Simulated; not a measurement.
# U2Y2O8, PBE: a self-consistent calculation at fixed positions

Program: an electronic-structure code (development build), plane waves with its own PAW datasets. The cell matches entry 1528340 of the Crystallography Open Database, at 1.000 times its volume per atom.

## Input

Lengths are in Å, energies in eV and positions fractional. Keys for the starting density, mixing and convergence are left out.

```yaml
crystal:
  lattice:
    - [5.25160059, 0.0, 0.0]
    - [0.0, 5.63157169, 0.0]
    - [0.0, 0.0, -5.51858028]
  atoms:
    - { symbol: U, position: [0.0, 0.0, 0.0] }
    - { symbol: U, position: [0.5, 0.5, 0.0] }
    - { symbol: "Y", position: [0.0, 0.5, 0.5] }
    - { symbol: "Y", position: [0.5, 0.0, 0.5] }
    - { symbol: O, position: [0.25, 0.25, 0.75] }
    - { symbol: O, position: [0.75, 0.75, 0.75] }
    - { symbol: O, position: [0.25, 0.75, 0.25] }
    - { symbol: O, position: [0.75, 0.25, 0.25] }
    - { symbol: O, position: [0.25, 0.25, 0.25] }
    - { symbol: O, position: [0.75, 0.75, 0.25] }
    - { symbol: O, position: [0.25, 0.75, 0.75] }
    - { symbol: O, position: [0.75, 0.25, 0.75] }
kpoints:
  mp_grid: { grid: [4, 3, 3], shift: [0.5, 0.0, 0.0] }
magnetization:
  spin_polarized: true
scf:
  occupations: { method: cold, width: 0.0524 }
hamiltonian:
  pseudopotentials: { kind: paw }
  xc: pbe
basis:
  ecutwfc: 420
```

## Result

- Free energy: -40438.2937 eV per cell, -3369.8578 eV per atom (its zero depends on the PAW datasets)
- Energy extrapolated to zero smearing: -40438.2935 eV per cell
- Valence electrons: 98
- k-points at the start of the run: 18 (the crystal's symmetry wasn't imposed)
- Spin: collinear
- Total spin moment of the cell: about 2.0 μB

Electrons near each atom are the smooth valence density's integral over a sphere (radii in Å: U 1.40, Y 1.40, O 0.95). The spheres may overlap, only waves up to 11 Å⁻¹ are summed, and the values aren't ionic charges. The spin moments are the program's own, from other spheres that don't overlap.

| Atom | Electrons | Spin moment, μB |
|---|---|---|
| U 1 | 10.81 | 0.99 |
| U 2 | 10.81 | 1.00 |
| Y 3 | 8.92 | 0.00 |
| Y 4 | 8.92 | 0.00 |
| O 5 | 5.68 | -0.04 |
| O 6 | 5.68 | -0.04 |
| O 7 | 5.68 | -0.04 |
| O 8 | 5.68 | -0.04 |
| O 9 | 5.68 | -0.04 |
| O 10 | 5.68 | -0.04 |
| O 11 | 5.68 | -0.04 |
| O 12 | 5.68 | -0.04 |

Long-wave Fourier components of the smooth valence density, as the integral over the cell of the density times exp(-iG·r), in electrons:

| h k l | d, Å | Re | Im |
|---|---|---|---|
| 0 0 1 | 5.519 | 3.51 | 0.00 |
| 1 1 0 | 3.841 | 1.69 | 0.00 |
| 1 -1 0 | 3.841 | 1.69 | 0.00 |
| 1 1 1 | 3.152 | 22.9 | 0.00 |
| 1 1 -1 | 3.152 | 22.9 | 0.00 |
| 1 -1 1 | 3.152 | 22.9 | 0.00 |
| 1 -1 -1 | 3.152 | 22.9 | 0.00 |
| 0 2 0 | 2.816 | -15.4 | 0.00 |
| 0 0 2 | 2.759 | -15.5 | 0.00 |
| 2 0 0 | 2.626 | -15.5 | 0.00 |
| 0 2 1 | 2.508 | -0.74 | 0.00 |
| 0 2 -1 | 2.508 | -0.74 | 0.00 |
| 2 0 1 | 2.371 | -1.03 | 0.00 |
| 2 0 -1 | 2.371 | -1.03 | 0.00 |

This state isn't known to be the ground state. An open f shell has many self-consistent states, and a run often ends in a higher one.
